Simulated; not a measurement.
# Pb2Ti2O6, PBE +U: a self-consistent calculation at fixed positions

Program: an electronic-structure code (development build), plane waves with its own PAW datasets. The cell matches entry 9011193 of the Crystallography Open Database, at 1.016 times its volume per atom.

## Input

Lengths are in Å, energies in eV and positions fractional. Keys for the starting density, mixing and convergence are left out.

```yaml
crystal:
  lattice:
    - [3.99040793, 0.0, 3.99040793]
    - [0.0, 3.99040793, 0.0]
    - [3.99040793, 0.0, -3.99040793]
  atoms:
    - { symbol: Pb, position: [0.0, 0.0, 0.0] }
    - { symbol: Pb, position: [0.5, 0.0, 0.5] }
    - { symbol: Ti, position: [0.0, 0.5, 0.5] }
    - { symbol: Ti, position: [0.5, 0.5, 0.0] }
    - { symbol: O, position: [0.25, 0.5, 0.25] }
    - { symbol: O, position: [0.75, 0.5, 0.75] }
    - { symbol: O, position: [0.0, 0.0, 0.5] }
    - { symbol: O, position: [0.5, 0.0, 0.0] }
    - { symbol: O, position: [0.25, 0.5, 0.75] }
    - { symbol: O, position: [0.75, 0.5, 0.25] }
kpoints:
  mp_grid: { grid: [3, 5, 3], shift: [0.0, 0.5, 0.0] }
magnetization:
  spin_polarized: false
scf:
  occupations: { method: fermi_dirac, width: 0.0727 }
hamiltonian:
  pseudopotentials: { kind: paw }
  xc: pbe
  hubbard:
    projectors: all-electron-ortho-atomic
    sites: [{ species: Ti, l: d, u_eff: 2.34 }]
basis:
  ecutwfc: 420
```

## Result

- Free energy: -32220.6532 eV per cell, -3222.0653 eV per atom (its zero depends on the PAW datasets)
- Energy extrapolated to zero smearing: -32220.6532 eV per cell
- Valence electrons: 88
- k-points at the start of the run: 9
- Spin: not polarised

Electrons near each atom are the smooth valence density's integral over a sphere (radii in Å: Pb 1.40, Ti 1.40, O 0.95). The spheres may overlap, only waves up to 11 Å⁻¹ are summed, and the values aren't ionic charges.

| Atom | Electrons |
|---|---|
| Pb 1 | 11.76 |
| Pb 2 | 11.76 |
| Ti 3 | 11.63 |
| Ti 4 | 11.63 |
| O 5 | 5.68 |
| O 6 | 5.68 |
| O 7 | 5.68 |
| O 8 | 5.68 |
| O 9 | 5.68 |
| O 10 | 5.68 |

Eigenvalues of the Hubbard occupation matrices (for one spin):

- Ti 3 3d: 0.17 0.17 0.17 0.29 0.29
- Ti 4 3d: 0.17 0.17 0.17 0.29 0.29

Long-wave Fourier components of the smooth valence density, as its integral over the cell times exp(-iG·r), in electrons:

| h k l | d, Å | Re | Im |
|---|---|---|---|
| 0 1 0 | 3.990 | -8.64 | 0.00 |
| 1 0 1 | 3.990 | -8.64 | 0.00 |
| 1 0 -1 | 3.990 | -8.64 | 0.00 |
| 0 0 2 | 2.822 | 18.8 | 0.00 |
| 1 1 1 | 2.822 | 18.8 | 0.00 |
| 1 1 -1 | 2.822 | 18.8 | 0.00 |
| 1 -1 1 | 2.822 | 18.8 | 0.00 |
| 1 -1 -1 | 2.822 | 18.8 | 0.00 |
| 2 0 0 | 2.822 | 18.8 | 0.00 |
| 0 1 2 | 2.304 | 21.3 | 0.00 |
| 0 1 -2 | 2.304 | 21.3 | 0.00 |
| 2 1 0 | 2.304 | 21.3 | 0.00 |
| 2 -1 0 | 2.304 | 21.3 | 0.00 |
| 0 2 0 | 1.995 | 36.2 | 0.00 |

This state isn't known to be the ground state.
